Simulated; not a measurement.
# Pd4As8, PBE: a self-consistent calculation at fixed positions

Program: an electronic-structure code (development build), plane waves with its own PAW datasets. The cell is a slab in vacuum. It was generated, and needn't be a real material.

## Input

Lengths are in Å, energies in eV and positions fractional. Keys for the starting density, mixing and convergence are left out.

```yaml
crystal:
  lattice:
    - [5.89581, 0.0, 0.0]
    - [0.011298, 8.348498, 0.0]
    - [0.0, 0.0, 16.981392]
  atoms:
    - { symbol: Pd, position: [0.977803, 0.29014, 0.153345] }
    - { symbol: Pd, position: [0.516311, 0.050694, 0.031209] }
    - { symbol: Pd, position: [0.981682, 0.795533, 0.150639] }
    - { symbol: Pd, position: [0.484841, 0.58401, 0.025508] }
    - { symbol: As, position: [0.596056, 0.707413, 0.150058] }
    - { symbol: As, position: [0.093205, 0.687465, 0.036575] }
    - { symbol: As, position: [0.376584, 0.310189, 0.10494] }
    - { symbol: As, position: [0.890681, 0.070629, 0.090583] }
    - { symbol: As, position: [0.374882, 0.923254, 0.14438] }
    - { symbol: As, position: [0.896696, 0.478019, 0.033477] }
    - { symbol: As, position: [0.620018, 0.30399, 0.203153] }
    - { symbol: As, position: [0.079123, 0.56379, 0.223477] }
kpoints:
  mp_grid: { grid: [3, 2, 1], shift: [0.0, 0.5, 0.0] }
magnetization:
  spin_polarized: false
scf:
  occupations: { method: fermi_dirac }
  lower_state_search: "off"
hamiltonian:
  pseudopotentials: { kind: paw }
  xc: pbe
basis:
  ecutwfc: 420
```

## Result

- Free energy: -66735.1397 eV per cell, -5561.2616 eV per atom (its zero depends on the PAW datasets)
- Energy extrapolated to zero smearing: -66735.0189 eV per cell
- Valence electrons: 192
- k-points at the start of the run: 3
- Spin: not polarised

Electrons near each atom are the smooth valence density's integral over a sphere (radii in Å: Pd 1.40, As 1.40). The spheres may overlap, only waves up to 11 Å⁻¹ are summed, and the values aren't ionic charges.

| Atom | Electrons |
|---|---|
| Pd 1 | 17.73 |
| Pd 2 | 17.28 |
| Pd 3 | 17.69 |
| Pd 4 | 17.28 |
| As 5 | 14.23 |
| As 6 | 14.56 |
| As 7 | 14.17 |
| As 8 | 14.24 |
| As 9 | 14.23 |
| As 10 | 14.22 |
| As 11 | 14.21 |
| As 12 | 13.81 |

Long-wave Fourier components of the smooth valence density, as the integral over the cell of the density times exp(-iG·r), in electrons:

| h k l | d, Å | Re | Im |
|---|---|---|---|
| 0 0 1 | 16.981 | 133 | -111 |
| 0 0 2 | 8.491 | 22.6 | -122 |
| 0 1 0 | 8.348 | -18.7 | 7.28 |
| 0 1 1 | 7.492 | -8.35 | 17.2 |
| 0 1 -1 | 7.492 | -8.61 | -1.95 |
| 0 1 2 | 5.953 | 2.71 | 5.38 |
| 0 1 -2 | 5.953 | 0.45 | 9.63 |
| 1 0 0 | 5.896 | 3.99 | 4.91 |
| 0 0 3 | 5.660 | -30.3 | -55.5 |
| 1 0 1 | 5.570 | -0.29 | -7.22 |
| 1 0 -1 | 5.570 | -6.93 | 13.4 |
| 1 0 2 | 4.843 | -11.5 | -7.37 |
| 1 0 -2 | 4.843 | -18.3 | 5.64 |
| 1 1 0 | 4.819 | -2.77 | 9.52 |

This state isn't known to be the ground state.
